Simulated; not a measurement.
# B3N5LiSr4, a composed functional: a self-consistent calculation at fixed positions

Program: an electronic-structure code (development build), plane waves with its own PAW datasets. The cell is a crystal's, with a point defect. It was generated, and needn't be a real material.

## Input

Lengths are in Å, energies in eV and positions fractional. Keys for the starting density, mixing and convergence are left out.

```yaml
crystal:
  lattice:
    - [-3.750943, 3.869965, 3.642322]
    - [3.830703, -3.824626, 3.676744]
    - [3.748465, 3.822148, -3.596984]
  atoms:
    - { symbol: B, position: [0.007092, 0.518224, 0.49418] }
    - { symbol: B, position: [0.513471, 0.016086, 0.507845] }
    - { symbol: B, position: [0.502297, 0.502331, 0.995116] }
    - { symbol: "N", position: [0.998281, 0.311805, 0.315111] }
    - { symbol: "N", position: [0.317811, 0.00098, 0.322031] }
    - { symbol: "N", position: [0.003008, 0.670704, 0.693451] }
    - { symbol: "N", position: [0.678654, 0.983286, 0.688969] }
    - { symbol: "N", position: [0.332373, 0.33348, 0.000219] }
    - { symbol: Li, position: [0.999489, 0.987569, 0.015985] }
    - { symbol: Sr, position: [0.494767, 0.484664, 0.497393] }
    - { symbol: Sr, position: [0.512295, 0.025467, 0.006542] }
    - { symbol: Sr, position: [0.013492, 0.001906, 0.500247] }
    - { symbol: Sr, position: [0.990163, 0.521614, 0.998716] }
kpoints:
  mp_grid: { grid: [4, 4, 4], shift: [0.0, 0.5, 0.5] }
magnetization:
  spin_polarized: false
scf:
  occupations: { method: methfessel_paxton, width: 0.0865 }
  lower_state_search: "off"
hamiltonian:
  pseudopotentials: { kind: paw }
  xc: { exchange: r2scan, correlation: pbe }
basis:
  ecutwfc: 500
```

## Result

- Free energy: -16830.4206 eV per cell, -1294.6477 eV per atom (its zero depends on the PAW datasets)
- Energy extrapolated to zero smearing: -16830.4200 eV per cell
- Valence electrons: 77
- k-points at the start of the run: 32
- Spin: not polarised

Electrons near each atom are the smooth valence density's integral over a sphere (radii in Å: B 1.15, N 1.02, Li 1.40, Sr 1.40). The spheres may overlap, only waves up to 11 Å⁻¹ are summed, and the values aren't ionic charges.

| Atom | Electrons |
|---|---|
| B 1 | 4.00 |
| B 2 | 3.75 |
| B 3 | 3.70 |
| N 4 | 5.00 |
| N 5 | 5.06 |
| N 6 | 5.09 |
| N 7 | 4.95 |
| N 8 | 5.16 |
| Li 9 | 2.58 |
| Sr 10 | 8.06 |
| Sr 11 | 8.07 |
| Sr 12 | 8.06 |
| Sr 13 | 8.08 |

Long-wave Fourier components of the smooth valence density, as its integral over the cell times exp(-iG·r), in electrons:

| h k l | d, Å | Re | Im |
|---|---|---|---|
| 1 -1 0 | 5.400 | -2.49 | -3.03 |
| 0 0 1 | 5.396 | -2.28 | -0.27 |
| 1 0 0 | 5.334 | 3.11 | -3.73 |
| 0 1 0 | 5.321 | 2.96 | -4.47 |
| 0 1 -1 | 5.270 | 3.64 | -2.34 |
| 1 0 -1 | 5.208 | 3.43 | -1.74 |
| 1 -1 1 | 3.846 | -9.77 | -1.17 |
| 1 -1 -1 | 3.789 | -9.28 | -0.61 |
| 1 1 -1 | 3.659 | -1.49 | 5.79 |
| 1 0 1 | 3.129 | -8.97 | -1.72 |
| 0 1 1 | 3.111 | -9.87 | -3.04 |
| 2 -1 0 | 3.107 | -9.69 | -4.81 |
| 1 -2 1 | 3.105 | -10.7 | 3.85 |
| 1 -2 0 | 3.100 | -8.45 | 4.51 |

This state isn't known to be the ground state.
